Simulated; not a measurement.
# Cs4Pd2C4, a composed functional: a self-consistent calculation at fixed positions

Program: an electronic-structure code (development build), plane waves with its own PAW datasets. The cell is strained, with displaced atoms. It was generated, and needn't be a real material.

## Input

Lengths are in Å, energies in eV and positions fractional. Keys for the starting density, mixing and convergence are left out.

```yaml
crystal:
  lattice:
    - [2.745898, 4.756046, -1.1e-05]
    - [-2.745813, 4.755997, -2.7e-05]
    - [3.0e-05, -4.2e-05, 10.347002]
  atoms:
    - { symbol: Cs, position: [0.33634, 0.315831, 0.151695] }
    - { symbol: Cs, position: [0.337826, 0.312821, 0.631841] }
    - { symbol: Cs, position: [0.671041, 0.659665, 0.371831] }
    - { symbol: Cs, position: [0.684314, 0.644328, 0.860038] }
    - { symbol: Pd, position: [0.015516, 0.986425, 0.00026] }
    - { symbol: Pd, position: [0.011646, 0.959229, 0.502387] }
    - { symbol: C, position: [0.027532, 0.997156, 0.187018] }
    - { symbol: C, position: [0.016072, 0.966084, 0.689854] }
    - { symbol: C, position: [0.988284, 0.02599, 0.303078] }
    - { symbol: C, position: [0.007624, 0.992051, 0.806097] }
kpoints:
  mp_grid: { grid: [4, 4, 2], shift: [0.0, 0.0, 0.5] }
magnetization:
  spin_polarized: false
scf:
  occupations: { method: methfessel_paxton, width: 0.02 }
  lower_state_search: "off"
hamiltonian:
  pseudopotentials: { kind: paw }
  xc: { exchange: { b88: 0.75, rpbe: 0.25 }, correlation: vwn5 }
basis:
  ecutwfc: 420
```

## Result

- Free energy: -38126.8721 eV per cell, -3812.6872 eV per atom (its zero depends on the PAW datasets)
- Energy extrapolated to zero smearing: -38126.8721 eV per cell
- Valence electrons: 88
- k-points at the start of the run: 16
- Spin: not polarised

Electrons near each atom are the smooth valence density's integral over a sphere (radii in Å: Cs 1.40, Pd 1.40, C 1.06). The spheres may overlap, only waves up to 11 Å⁻¹ are summed, and the values aren't ionic charges.

| Atom | Electrons |
|---|---|
| Cs 1 | 6.74 |
| Cs 2 | 6.74 |
| Cs 3 | 6.74 |
| Cs 4 | 6.74 |
| Pd 5 | 17.68 |
| Pd 6 | 17.63 |
| C 7 | 4.50 |
| C 8 | 4.51 |
| C 9 | 4.41 |
| C 10 | 4.47 |

Long-wave Fourier components of the smooth valence density, as its integral over the cell times exp(-iG·r), in electrons:

| h k l | d, Å | Re | Im |
|---|---|---|---|
| 0 0 1 | 10.347 | -1.07 | 0.00 |
| 0 0 2 | 5.173 | 17.0 | -0.71 |
| 1 1 0 | 4.756 | 31.6 | 1.44 |
| 1 0 0 | 4.756 | 32.9 | -2.93 |
| 0 1 0 | 4.756 | 32.3 | 4.36 |
| 1 1 -1 | 4.321 | 1.34 | -3.55 |
| 1 0 1 | 4.321 | 0.15 | 0.28 |
| 1 0 -1 | 4.321 | 1.27 | -0.89 |
| 1 1 1 | 4.321 | 0.33 | -2.90 |
| 0 1 -1 | 4.321 | 2.21 | -2.35 |
| 0 1 1 | 4.321 | -1.04 | -2.45 |
| 1 1 -2 | 3.501 | 5.67 | 2.00 |
| 1 0 2 | 3.501 | 4.71 | -1.35 |
| 1 0 -2 | 3.501 | 33.3 | -0.97 |

This state isn't known to be the ground state.
